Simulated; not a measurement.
# As2Li2O6, a composed functional: a self-consistent calculation at fixed positions

Program: an electronic-structure code (development build), plane waves with its own PAW datasets. The cell is a known structure type with other elements put in, at an estimated volume, with no exact symmetry. It was generated, and needn't be a real material.

## Input

Lengths are in Å, energies in eV and positions fractional. Keys for the starting density, mixing and convergence are left out.

```yaml
crystal:
  lattice:
    - [2.38120057, 4.10942825, -0.01763776]
    - [-2.35785832, 4.09595142, -0.0098028]
    - [-0.01549921, -2.75073486, 4.67711156]
  atoms:
    - { symbol: As, position: [0.323872, 0.341542, 0.004771] }
    - { symbol: As, position: [0.674592, 0.650665, 0.983327] }
    - { symbol: Li, position: [0.122029, 0.13149, 0.407895] }
    - { symbol: Li, position: [0.878387, 0.852733, 0.573127] }
    - { symbol: O, position: [0.277836, 0.561666, 0.788853] }
    - { symbol: O, position: [0.920677, 0.296777, 0.766711] }
    - { symbol: O, position: [0.530858, 0.947908, 0.766009] }
    - { symbol: O, position: [0.721172, 0.420432, 0.217216] }
    - { symbol: O, position: [0.080519, 0.69319, 0.210737] }
    - { symbol: O, position: [0.444644, 0.070366, 0.210117] }
kpoints:
  mp_grid: { grid: [5, 5, 4], shift: [0.5, 0.5, 0.5] }
magnetization:
  spin_polarized: false
scf:
  occupations: { method: methfessel_paxton, width: 0.047 }
  lower_state_search: "off"
hamiltonian:
  pseudopotentials: { kind: paw }
  xc: { exchange: { slater: 0.15, rpbe: 0.85 }, correlation: pbesol }
basis:
  ecutwfc: 420
```

## Result

- Free energy: -13511.4469 eV per cell, -1351.1447 eV per atom (its zero depends on the PAW datasets)
- Energy extrapolated to zero smearing: -13511.4469 eV per cell
- Valence electrons: 72
- k-points at the start of the run: 50
- Spin: not polarised

Electrons near each atom are the smooth valence density's integral over a sphere (radii in Å: As 1.40, Li 1.40, O 0.95). The spheres may overlap, only waves up to 11 Å⁻¹ are summed, and the values aren't ionic charges.

| Atom | Electrons |
|---|---|
| As 1 | 17.02 |
| As 2 | 16.17 |
| Li 3 | 3.63 |
| Li 4 | 3.41 |
| O 5 | 5.87 |
| O 6 | 5.89 |
| O 7 | 5.81 |
| O 8 | 5.81 |
| O 9 | 5.92 |
| O 10 | 5.84 |

Long-wave Fourier components of the smooth valence density, as the integral over the cell of the density times exp(-iG·r), in electrons:

| h k l | d, Å | Re | Im |
|---|---|---|---|
| 0 0 1 | 4.668 | 26.3 | 0.90 |
| 1 1 -1 | 3.944 | -12.8 | 1.41 |
| 1 0 0 | 3.940 | -9.81 | -0.84 |
| 0 1 0 | 3.929 | -13.0 | -1.36 |
| 1 0 -1 | 3.557 | -12.2 | -0.33 |
| 0 1 -1 | 3.535 | -13.9 | -0.01 |
| 1 1 0 | 3.529 | -12.9 | -0.14 |
| 1 1 -2 | 2.672 | -12.1 | 0.08 |
| 0 1 1 | 2.660 | -14.0 | -0.53 |
| 1 0 1 | 2.658 | -11.2 | -1.44 |
| 2 1 -1 | 2.375 | 11.0 | -0.19 |
| 1 -1 0 | 2.369 | 6.40 | -1.00 |
| 1 2 -1 | 2.363 | 10.1 | 0.26 |
| 0 0 2 | 2.334 | -2.20 | -0.32 |

This state isn't known to be the ground state.
